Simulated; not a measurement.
# Te4La2, LDA: a self-consistent calculation at fixed positions

Program: an electronic-structure code (development build), plane waves with its own PAW datasets. The cell is a known structure type with other elements put in, at an estimated volume. It was generated, and needn't be a real material.

## Input

Lengths are in Å, energies in eV and positions fractional. Keys for the starting density, mixing and convergence are left out.

```yaml
crystal:
  lattice:
    - [4.48857, 0.0, 0.0]
    - [0.0, 4.48857, 0.0]
    - [0.0, 0.0, 9.15778]
  atoms:
    - { symbol: Te, position: [0.0, 0.0, 0.0] }
    - { symbol: Te, position: [0.5, 0.5, 0.0] }
    - { symbol: Te, position: [0.5, 0.0, 0.63] }
    - { symbol: Te, position: [0.0, 0.5, 0.37] }
    - { symbol: La, position: [0.5, 0.0, 0.27] }
    - { symbol: La, position: [0.0, 0.5, 0.73] }
kpoints:
  mp_grid: { grid: [4, 4, 2], shift: [0.5, 0.5, 0.5] }
magnetization:
  spin_polarized: false
scf:
  occupations: { method: fermi_dirac }
  lower_state_search: "off"
hamiltonian:
  pseudopotentials: { kind: paw }
  xc: lda
basis:
  ecutwfc: 420
```

## Result

- Free energy: -39469.6102 eV per cell, -6578.2684 eV per atom (its zero depends on the PAW datasets)
- Energy extrapolated to zero smearing: -39469.5733 eV per cell
- Valence electrons: 86
- k-points at the start of the run: 3
- Spin: not polarised

Electrons near each atom are the smooth valence density's integral over a sphere (radii in Å: Te 1.40, La 1.40). The spheres may overlap, only waves up to 11 Å⁻¹ are summed, and the values aren't ionic charges.

| Atom | Electrons |
|---|---|
| Te 1 | 14.14 |
| Te 2 | 14.14 |
| Te 3 | 14.22 |
| Te 4 | 14.22 |
| La 5 | 8.18 |
| La 6 | 8.18 |

Long-wave Fourier components of the smooth valence density, as its integral over the cell times exp(-iG·r), in electrons:

| h k l | d, Å | Re | Im |
|---|---|---|---|
| 0 0 1 | 9.158 | 6.94 | 0.00 |
| 0 0 2 | 4.579 | 10.2 | 0.00 |
| 0 1 1 | 4.030 | 0.00 | 5.26 |
| 0 1 -1 | 4.030 | 0.00 | -5.26 |
| 1 0 1 | 4.030 | 0.00 | -5.26 |
| 1 0 -1 | 4.030 | 0.00 | 5.26 |
| 0 1 2 | 3.205 | 0.00 | -17.8 |
| 0 1 -2 | 3.205 | 0.00 | 17.8 |
| 1 0 2 | 3.205 | 0.00 | 17.8 |
| 1 0 -2 | 3.205 | 0.00 | -17.8 |
| 1 1 0 | 3.174 | -8.80 | 0.00 |
| 1 -1 0 | 3.174 | -8.80 | 0.00 |
| 0 0 3 | 3.053 | 36.6 | 0.00 |
| 1 1 1 | 2.999 | 32.7 | 0.00 |

This state isn't known to be the ground state.
